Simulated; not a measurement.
# NH3, r2SCAN: a self-consistent calculation at fixed positions

Program: an electronic-structure code (development build), plane waves with its own PAW datasets. The system is an isolated atom, molecule or cluster in a periodic box.

## Input

Lengths are in Å, energies in eV and positions fractional. Keys for the starting density, mixing and convergence are left out.

```yaml
crystal:
  lattice:
    - [9.725805, 0.0, 0.0]
    - [0.0, 9.836588, 0.0]
    - [0.0, 0.0, 10.248838]
  atoms:
    - { symbol: "N", position: [0.53628877, 0.523265244, 0.48116638] }
    - { symbol: H, position: [0.554156687, 0.440822071, 0.423090376] }
    - { symbol: H, position: [0.522449393, 0.490151316, 0.576909624] }
    - { symbol: H, position: [0.445843313, 0.559177929, 0.452986034] }
kpoints:
  mp_grid: { grid: [1, 1, 1], shift: [0.0, 0.0, 0.0] }
magnetization:
  spin_polarized: false
scf:
  occupations: { method: fermi_dirac }
  lower_state_search: "off"
hamiltonian:
  pseudopotentials: { kind: paw }
  xc: r2scan
basis:
  ecutwfc: 500
```

## Result

- Free energy: -433.6186 eV per cell, -108.4046 eV per atom (its zero depends on the PAW datasets)
- Energy extrapolated to zero smearing: -433.6186 eV per cell
- Valence electrons: 8
- k-points at the start of the run: 1
- Spin: not polarised

Electrons near each atom are the smooth valence density's integral over a sphere (radii in Å: N 1.02, H 0.66). The spheres may overlap, only waves up to 11 Å⁻¹ are summed, and the values aren't ionic charges.

| Atom | Electrons |
|---|---|
| N 1 | 5.45 |
| H 2 | 0.96 |
| H 3 | 0.92 |
| H 4 | 1.02 |

Long-wave Fourier components of the smooth valence density, as its integral over the cell times exp(-iG·r), in electrons:

| h k l | d, Å | Re | Im |
|---|---|---|---|
| 0 0 1 | 10.249 | -7.46 | -0.86 |
| 0 1 0 | 9.837 | -7.48 | 0.76 |
| 1 0 0 | 9.726 | -7.40 | 1.35 |
| 0 1 1 | 7.097 | 7.07 | 0.04 |
| 0 1 -1 | 7.097 | 6.92 | -1.53 |
| 1 0 1 | 7.055 | 7.05 | -0.48 |
| 1 0 -1 | 7.055 | 6.77 | -2.04 |
| 1 1 0 | 6.916 | 6.87 | -1.96 |
| 1 -1 0 | 6.916 | 6.99 | -0.57 |
| 1 1 1 | 5.733 | -6.62 | 1.13 |
| 1 1 -1 | 5.733 | -6.22 | 2.60 |
| 1 -1 1 | 5.733 | -6.60 | -0.18 |
| 1 -1 -1 | 5.733 | -6.48 | 1.18 |
| 0 0 2 | 5.124 | 6.07 | 1.51 |

This state isn't known to be the ground state.
